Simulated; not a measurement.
# Ho2Ir4, revPBE: a self-consistent calculation at fixed positions

Program: an electronic-structure code (development build), plane waves with its own PAW datasets. The cell is a slab in vacuum. It was generated, and needn't be a real material.

## Input

Lengths are in Å, energies in eV and positions fractional. Keys for the starting density, mixing and convergence are left out.

```yaml
crystal:
  lattice:
    - [5.352474, 0.0, 0.0]
    - [-2.658822, 4.588258, 0.0]
    - [0.0, 0.0, 19.77942704]
  atoms:
    - { symbol: Ho, position: [0.938344, 0.018391, 0.42973945] }
    - { symbol: Ho, position: [0.613719, 0.433603, 0.48308727] }
    - { symbol: Ir, position: [0.562142, 0.895709, 0.56490535] }
    - { symbol: Ir, position: [0.106123, 0.39817, 0.56148501] }
    - { symbol: Ir, position: [0.157765, 0.882067, 0.57026056] }
    - { symbol: Ir, position: [0.32092, 0.707626, 0.45636229] }
kpoints:
  mp_grid: { grid: [4, 4, 1], shift: [0.0, 0.5, 0.0] }
magnetization:
  spin_polarized: false
scf:
  occupations: { method: fermi_dirac, width: 0.0361 }
  lower_state_search: "off"
hamiltonian:
  pseudopotentials: { kind: paw }
  xc: revpbe
efield:
  axis: 3
  dipole_correction: true
basis:
  ecutwfc: 420
```

## Result

- Free energy: -70424.4356 eV per cell, -11737.4059 eV per atom (its zero depends on the PAW datasets)
- Energy extrapolated to zero smearing: -70424.2729 eV per cell
- Valence electrons: 110
- k-points at the start of the run: 8
- Spin: not polarised

Electrons near each atom are the smooth valence density's integral over a sphere (radii in Å: Ho 1.40, Ir 1.40). The spheres may overlap, only waves up to 11 Å⁻¹ are summed, and the values aren't ionic charges.

| Atom | Electrons |
|---|---|
| Ho 1 | 18.99 |
| Ho 2 | 19.07 |
| Ir 3 | 16.42 |
| Ir 4 | 16.03 |
| Ir 5 | 16.32 |
| Ir 6 | 16.08 |

Long-wave Fourier components of the smooth valence density, as its integral over the cell times exp(-iG·r), in electrons:

| h k l | d, Å | Re | Im |
|---|---|---|---|
| 0 0 1 | 19.779 | -102 | 4.60 |
| 0 0 2 | 9.890 | 78.7 | -7.42 |
| 0 0 3 | 6.593 | -47.7 | 7.36 |
| 0 0 4 | 4.945 | 15.9 | -4.36 |
| 1 0 0 | 4.631 | 2.41 | -9.08 |
| 1 -1 0 | 4.616 | -0.49 | 12.9 |
| 0 1 0 | 4.588 | 7.25 | 13.3 |
| 1 0 1 | 4.509 | 5.55 | 6.39 |
| 1 0 -1 | 4.509 | -7.13 | 9.34 |
| 1 -1 1 | 4.495 | 0.95 | -20.1 |
| 1 -1 -1 | 4.495 | -0.01 | -2.10 |
| 0 1 1 | 4.470 | -6.85 | -12.1 |
| 0 1 -1 | 4.470 | -2.89 | -11.7 |
| 1 0 2 | 4.194 | -14.6 | -2.29 |

This state isn't known to be the ground state.
